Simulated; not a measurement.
# O3VPt, r2SCAN: a self-consistent calculation at fixed positions

Program: an electronic-structure code (development build), plane waves with its own PAW datasets. The cell is a known structure type with other elements put in, then strained and with its atoms displaced. It was generated, and needn't be a real material.

## Input

Lengths are in Å, energies in eV and positions fractional. Keys for the starting density, mixing and convergence are left out.

```yaml
crystal:
  lattice:
    - [5.060043, -0.081243, 0.00275]
    - [2.340371, 4.888569, 0.013189]
    - [-2.468997, 1.213839, 4.235599]
  atoms:
    - { symbol: O, position: [0.338901, 0.243797, 0.948995] }
    - { symbol: V, position: [0.220453, 0.926908, 0.860625] }
    - { symbol: O, position: [0.03635, 0.75818, 0.588759] }
    - { symbol: O, position: [0.275918, 0.753457, 0.214697] }
    - { symbol: Pt, position: [0.22006, 0.40668, 0.351962] }
kpoints:
  mp_grid: { grid: [5, 4, 4], shift: [0.0, 0.0, 0.5] }
magnetization:
  spin_polarized: false
scf:
  occupations: { method: fermi_dirac }
  lower_state_search: "off"
hamiltonian:
  pseudopotentials: { kind: paw }
  xc: r2scan
basis:
  ecutwfc: 500
```

## Result

- Free energy: -17152.7637 eV per cell, -3430.5527 eV per atom (its zero depends on the PAW datasets)
- Energy extrapolated to zero smearing: -17152.6997 eV per cell
- Valence electrons: 49
- k-points at the start of the run: 40
- Spin: not polarised

Electrons near each atom are the smooth valence density's integral over a sphere (radii in Å: O 0.95, V 1.40, Pt 1.40). The spheres may overlap, only waves up to 11 Å⁻¹ are summed, and the values aren't ionic charges.

| Atom | Electrons |
|---|---|
| O 1 | 5.42 |
| V 2 | 12.62 |
| O 3 | 5.56 |
| O 4 | 5.51 |
| Pt 5 | 16.44 |

Long-wave Fourier components of the smooth valence density, as its integral over the cell times exp(-iG·r), in electrons:

| h k l | d, Å | Re | Im |
|---|---|---|---|
| 0 1 0 | 4.744 | -2.20 | 1.96 |
| 0 0 1 | 4.234 | -0.14 | -4.15 |
| 1 0 -1 | 4.216 | -1.13 | -4.59 |
| 1 1 0 | 4.123 | -1.58 | 8.60 |
| 1 0 0 | 3.856 | 5.59 | -32.3 |
| 0 1 1 | 3.691 | 6.57 | 13.6 |
| 1 1 -1 | 3.660 | -3.96 | -17.8 |
| 1 -1 -1 | 2.808 | -17.7 | -9.07 |
| 0 1 -1 | 2.805 | 13.4 | -13.2 |
| 1 2 0 | 2.680 | 15.1 | 3.75 |
| 1 1 1 | 2.544 | 9.49 | -4.84 |
| 2 1 -1 | 2.526 | -9.18 | -5.29 |
| 1 0 -2 | 2.525 | -15.3 | 5.66 |
| 1 -1 0 | 2.465 | 0.10 | -4.30 |

This state isn't known to be the ground state.
